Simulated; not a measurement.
# Rh4Sb4, PBEsol: a self-consistent calculation at fixed positions

Program: an electronic-structure code (development build), plane waves with its own PAW datasets. The cell is strained, with displaced atoms. It was generated, and needn't be a real material.

## Input

Lengths are in Å, energies in eV and positions fractional. Keys for the starting density, mixing and convergence are left out.

```yaml
crystal:
  lattice:
    - [6.654037, 0.139104, 0.122789]
    - [0.130736, 5.886729, 0.077787]
    - [0.075151, 0.050656, 3.930778]
  atoms:
    - { symbol: Rh, position: [0.205838, 0.01413, 0.254271] }
    - { symbol: Rh, position: [0.798003, 0.993484, 0.740573] }
    - { symbol: Rh, position: [0.704537, 0.493425, 0.739002] }
    - { symbol: Rh, position: [0.296076, 0.483411, 0.246174] }
    - { symbol: Sb, position: [0.601854, 0.218946, 0.22858] }
    - { symbol: Sb, position: [0.404968, 0.787138, 0.785003] }
    - { symbol: Sb, position: [0.101866, 0.288933, 0.77386] }
    - { symbol: Sb, position: [0.91411, 0.734837, 0.269497] }
kpoints:
  mp_grid: { grid: [3, 3, 5], shift: [0.5, 0.5, 0.5] }
magnetization:
  spin_polarized: false
scf:
  occupations: { method: fermi_dirac }
  lower_state_search: "off"
hamiltonian:
  pseudopotentials: { kind: paw }
  xc: pbesol
basis:
  ecutwfc: 420
```

## Result

- Free energy: -50990.5351 eV per cell, -6373.8169 eV per atom (its zero depends on the PAW datasets)
- Energy extrapolated to zero smearing: -50990.4514 eV per cell
- Valence electrons: 128
- k-points at the start of the run: 23
- Spin: not polarised

Electrons near each atom are the smooth valence density's integral over a sphere (radii in Å: Rh 1.40, Sb 1.40). The spheres may overlap, only waves up to 11 Å⁻¹ are summed, and the values aren't ionic charges.

| Atom | Electrons |
|---|---|
| Rh 1 | 16.45 |
| Rh 2 | 16.42 |
| Rh 3 | 16.35 |
| Rh 4 | 16.43 |
| Sb 5 | 13.28 |
| Sb 6 | 13.21 |
| Sb 7 | 13.26 |
| Sb 8 | 13.25 |

Long-wave Fourier components of the smooth valence density, as its integral over the cell times exp(-iG·r), in electrons:

| h k l | d, Å | Re | Im |
|---|---|---|---|
| 1 0 0 | 6.646 | 0.46 | -0.72 |
| 0 1 0 | 5.881 | 1.14 | -2.68 |
| 1 1 0 | 4.500 | 6.36 | 1.87 |
| 1 -1 0 | 4.315 | 10.3 | -0.27 |
| 0 0 1 | 3.928 | 2.37 | -0.25 |
| 1 0 1 | 3.437 | -26.3 | -3.75 |
| 1 0 -1 | 3.328 | 20.3 | -2.92 |
| 2 0 0 | 3.323 | -25.4 | -0.47 |
| 0 1 1 | 3.305 | -1.97 | -2.83 |
| 0 1 -1 | 3.229 | 1.98 | -0.69 |
| 1 1 1 | 3.026 | 28.9 | -1.87 |
| 2 1 0 | 2.947 | -31.9 | 6.02 |
| 0 2 0 | 2.941 | 9.79 | 5.16 |
| 1 -1 1 | 2.913 | -29.3 | 1.23 |

This state isn't known to be the ground state.
